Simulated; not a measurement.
# Tl4Hg4Y2Ge2Al2, a composed functional: a self-consistent calculation at fixed positions

Program: an electronic-structure code (development build), plane waves with its own PAW datasets. The cell is a stack of two films. It was generated, and needn't be a real material.

## Input

Lengths are in Å, energies in eV and positions fractional. Keys for the starting density, mixing and convergence are left out.

```yaml
crystal:
  lattice:
    - [5.460197, -0.016057, -0.000304]
    - [-0.011316, 3.841914, -0.001532]
    - [-0.00088, -0.006299, 15.854324]
  atoms:
    - { symbol: Tl, position: [0.702459, 0.728747, 0.078693] }
    - { symbol: Tl, position: [0.220296, 0.797361, 0.224253] }
    - { symbol: Tl, position: [0.651502, 0.852236, 0.366013] }
    - { symbol: Tl, position: [0.240294, 0.832769, 0.51169] }
    - { symbol: Hg, position: [0.269482, 0.314797, 0.083723] }
    - { symbol: Hg, position: [0.670916, 0.271523, 0.231068] }
    - { symbol: Hg, position: [0.18131, 0.331122, 0.38323] }
    - { symbol: Hg, position: [0.719686, 0.37343, 0.50757] }
    - { symbol: "Y", position: [0.340003, 0.234539, 0.914625] }
    - { symbol: "Y", position: [0.834876, 0.106034, 0.659155] }
    - { symbol: Ge, position: [0.370265, 0.290903, 0.718831] }
    - { symbol: Ge, position: [0.847355, 0.194165, 0.863074] }
    - { symbol: Al, position: [0.596209, 0.729661, 0.783954] }
    - { symbol: Al, position: [0.0717, 0.67053, 0.772839] }
kpoints:
  mp_grid: { grid: [4, 5, 2], shift: [0.0, 0.0, 0.0] }
magnetization:
  spin_polarized: false
scf:
  occupations: { method: cold, width: 0.0416 }
  lower_state_search: "off"
hamiltonian:
  pseudopotentials: { kind: paw }
  xc:
    exchange: { pbe: { weight: 1.0, kappa: 0.964, mu: 0.1457 } }
    correlation: { pbe: { weight: 1.0, beta: 0.0336 } }
basis:
  ecutwfc: 420
```

## Result

- Free energy: -117514.6537 eV per cell, -8393.9038 eV per atom (its zero depends on the PAW datasets)
- Energy extrapolated to zero smearing: -117514.6533 eV per cell
- Valence electrons: 188
- k-points at the start of the run: 22
- Spin: not polarised

Electrons near each atom are the smooth valence density's integral over a sphere (radii in Å: Tl 1.40, Hg 1.40, Y 1.40, Ge 1.40, Al 1.40). The spheres may overlap, only waves up to 11 Å⁻¹ are summed, and the values aren't ionic charges.

| Atom | Electrons |
|---|---|
| Tl 1 | 11.26 |
| Tl 2 | 11.32 |
| Tl 3 | 11.39 |
| Tl 4 | 11.33 |
| Hg 5 | 18.71 |
| Hg 6 | 18.67 |
| Hg 7 | 18.65 |
| Hg 8 | 18.69 |
| Y 9 | 8.96 |
| Y 10 | 9.05 |
| Ge 11 | 13.22 |
| Ge 12 | 13.07 |
| Al 13 | 2.41 |
| Al 14 | 2.35 |

Long-wave Fourier components of the smooth valence density, as its integral over the cell times exp(-iG·r), in electrons:

| h k l | d, Å | Re | Im |
|---|---|---|---|
| 0 0 1 | 15.854 | -12.0 | -24.6 |
| 0 0 2 | 7.927 | -0.88 | 1.98 |
| 1 0 0 | 5.460 | -14.3 | -1.31 |
| 0 0 3 | 5.285 | -15.9 | -14.5 |
| 1 0 -1 | 5.163 | 0.88 | -14.3 |
| 1 0 1 | 5.162 | -8.20 | -0.96 |
| 1 0 -2 | 4.497 | 5.19 | -12.4 |
| 1 0 2 | 4.496 | 4.44 | 5.89 |
| 0 0 4 | 3.964 | -0.05 | 0.84 |
| 0 1 0 | 3.842 | -8.46 | -50.3 |
| 1 0 -3 | 3.798 | 22.2 | -17.3 |
| 1 0 3 | 3.797 | -27.2 | -11.2 |
| 0 1 -1 | 3.735 | -7.41 | -12.0 |
| 0 1 1 | 3.733 | 13.0 | 3.60 |

This state isn't known to be the ground state.
